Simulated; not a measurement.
# B2Sr2P4K4, LDA: a self-consistent calculation at fixed positions

Program: an electronic-structure code (development build), plane waves with its own PAW datasets. The cell is a slab in vacuum. It was generated, and needn't be a real material.

## Input

Lengths are in Å, energies in eV and positions fractional. Keys for the starting density, mixing and convergence are left out.

```yaml
crystal:
  lattice:
    - [16.736199, 0.0, 0.0]
    - [-0.725843, -5.120417, 0.0]
    - [0.0, 0.0, 20.51630489]
  atoms:
    - { symbol: B, position: [0.740664, 0.805659, 0.57080355] }
    - { symbol: Sr, position: [0.826432, 0.338352, 0.43038493] }
    - { symbol: Sr, position: [0.949424, 0.893279, 0.52005832] }
    - { symbol: P, position: [0.282967, 0.570968, 0.46152397] }
    - { symbol: P, position: [0.489079, 0.667464, 0.48692172] }
    - { symbol: K, position: [0.627944, 0.244952, 0.53016272] }
    - { symbol: K, position: [0.147315, 0.998063, 0.41430463] }
    - { symbol: B, position: [0.384646, 0.61293, 0.47495785] }
    - { symbol: P, position: [0.008778, 0.423594, 0.46145426] }
    - { symbol: P, position: [0.768804, 0.79579, 0.49877633] }
    - { symbol: K, position: [0.126019, 0.476954, 0.58569538] }
    - { symbol: K, position: [0.345146, 0.092323, 0.55508522] }
kpoints:
  mp_grid: { grid: [1, 4, 1], shift: [0.0, 0.5, 0.0] }
magnetization:
  spin_polarized: false
scf:
  occupations: { method: fermi_dirac }
  lower_state_search: "off"
hamiltonian:
  pseudopotentials: { kind: paw }
  xc: lda
efield:
  axis: 3
  dipole_correction: true
  amplitude: 0.257
basis:
  ecutwfc: 420
```

## Result

- Free energy: -16073.8242 eV per cell, -1339.4853 eV per atom (its zero depends on the PAW datasets)
- Energy extrapolated to zero smearing: -16073.7109 eV per cell
- Valence electrons: 82
- k-points at the start of the run: 2
- Spin: not polarised

Electrons near each atom are the smooth valence density's integral over a sphere (radii in Å: B 1.15, Sr 1.40, P 1.39, K 1.40). The spheres may overlap, only waves up to 11 Å⁻¹ are summed, and the values aren't ionic charges.

| Atom | Electrons |
|---|---|
| B 1 | 2.90 |
| Sr 2 | 7.99 |
| Sr 3 | 8.03 |
| P 4 | 4.65 |
| P 5 | 4.54 |
| K 6 | 7.79 |
| K 7 | 7.79 |
| B 8 | 3.19 |
| P 9 | 4.25 |
| P 10 | 5.04 |
| K 11 | 7.81 |
| K 12 | 7.81 |

Long-wave Fourier components of the smooth valence density, as its integral over the cell times exp(-iG·r), in electrons:

| h k l | d, Å | Re | Im |
|---|---|---|---|
| 0 0 1 | 20.516 | -75.8 | -0.44 |
| 1 0 0 | 16.570 | 11.0 | -2.11 |
| 1 0 1 | 12.891 | -8.20 | -2.24 |
| 1 0 -1 | 12.891 | -10.1 | 4.31 |
| 0 0 2 | 10.258 | 59.2 | 0.43 |
| 1 0 2 | 8.722 | 2.78 | 7.61 |
| 1 0 -2 | 8.722 | 5.75 | -3.99 |
| 2 0 0 | 8.285 | -5.19 | 1.30 |
| 2 0 1 | 7.683 | 6.52 | -1.40 |
| 2 0 -1 | 7.683 | 1.51 | -3.31 |
| 0 0 3 | 6.839 | -37.5 | 0.23 |
| 2 0 2 | 6.446 | -5.18 | 3.29 |
| 2 0 -2 | 6.446 | 3.29 | 6.64 |
| 1 0 3 | 6.322 | 3.06 | -12.5 |

This state isn't known to be the ground state.
